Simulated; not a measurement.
# GaH2Sn2Ba2, PBE: a self-consistent calculation at fixed positions

Program: an electronic-structure code (development build), plane waves with its own PAW datasets. The cell is a crystal's, with a point defect. It was generated, and needn't be a real material.

## Input

Lengths are in Å, energies in eV and positions fractional. Keys for the starting density, mixing and convergence are left out.

```yaml
crystal:
  lattice:
    - [6.811524, 3.957255, 0.06735]
    - [-2.308136, 4.022429, 0.07508]
    - [-0.004568, 0.099812, 5.430443]
  atoms:
    - { symbol: Ga, position: [0.841215, 0.488958, 0.577755] }
    - { symbol: H, position: [0.32199, 0.998611, 0.913529] }
    - { symbol: H, position: [0.832678, 0.497904, 0.90726] }
    - { symbol: Sn, position: [0.167656, 0.5102, 0.467288] }
    - { symbol: Sn, position: [0.668385, 0.005822, 0.45626] }
    - { symbol: Ba, position: [0.004886, 0.992829, 0.99894] }
    - { symbol: Ba, position: [0.504322, 0.504716, 0.005499] }
kpoints:
  mp_grid: { grid: [3, 4, 4], shift: [0.5, 0.0, 0.5] }
magnetization:
  spin_polarized: false
scf:
  occupations: { method: fermi_dirac }
  lower_state_search: "off"
hamiltonian:
  pseudopotentials: { kind: paw }
  xc: pbe
basis:
  ecutwfc: 420
```

## Result

- Free energy: -27764.2074 eV per cell, -3966.3153 eV per atom (its zero depends on the PAW datasets)
- Energy extrapolated to zero smearing: -27764.1334 eV per cell
- Valence electrons: 63
- k-points at the start of the run: 24
- Spin: not polarised

Electrons near each atom are the smooth valence density's integral over a sphere (radii in Å: Ga 1.40, H 0.66, Sn 1.40, Ba 1.40). The spheres may overlap, only waves up to 11 Å⁻¹ are summed, and the values aren't ionic charges.

| Atom | Electrons |
|---|---|
| Ga 1 | 12.08 |
| H 2 | 0.60 |
| H 3 | 0.65 |
| Sn 4 | 12.18 |
| Sn 5 | 12.21 |
| Ba 6 | 7.36 |
| Ba 7 | 7.34 |

Long-wave Fourier components of the smooth valence density, as its integral over the cell times exp(-iG·r), in electrons:

| h k l | d, Å | Re | Im |
|---|---|---|---|
| 1 0 0 | 7.877 | 6.69 | 10.1 |
| 0 0 1 | 5.428 | -17.2 | 0.68 |
| 0 1 0 | 4.636 | -10.8 | -0.02 |
| 1 0 1 | 4.505 | -8.90 | -4.66 |
| 1 0 -1 | 4.434 | -1.70 | -11.4 |
| 1 1 0 | 4.004 | -4.56 | 7.08 |
| 1 -1 0 | 3.986 | -7.61 | 6.69 |
| 2 0 0 | 3.938 | -5.41 | -6.75 |
| 0 1 1 | 3.583 | 9.32 | -4.40 |
| 0 1 -1 | 3.470 | 8.48 | 5.66 |
| 1 1 1 | 3.280 | 27.4 | -9.95 |
| 1 -1 -1 | 3.243 | 13.3 | -8.07 |
| 2 0 1 | 3.213 | 10.6 | 7.10 |
| 1 -1 1 | 3.184 | 28.5 | -9.75 |

This state isn't known to be the ground state.
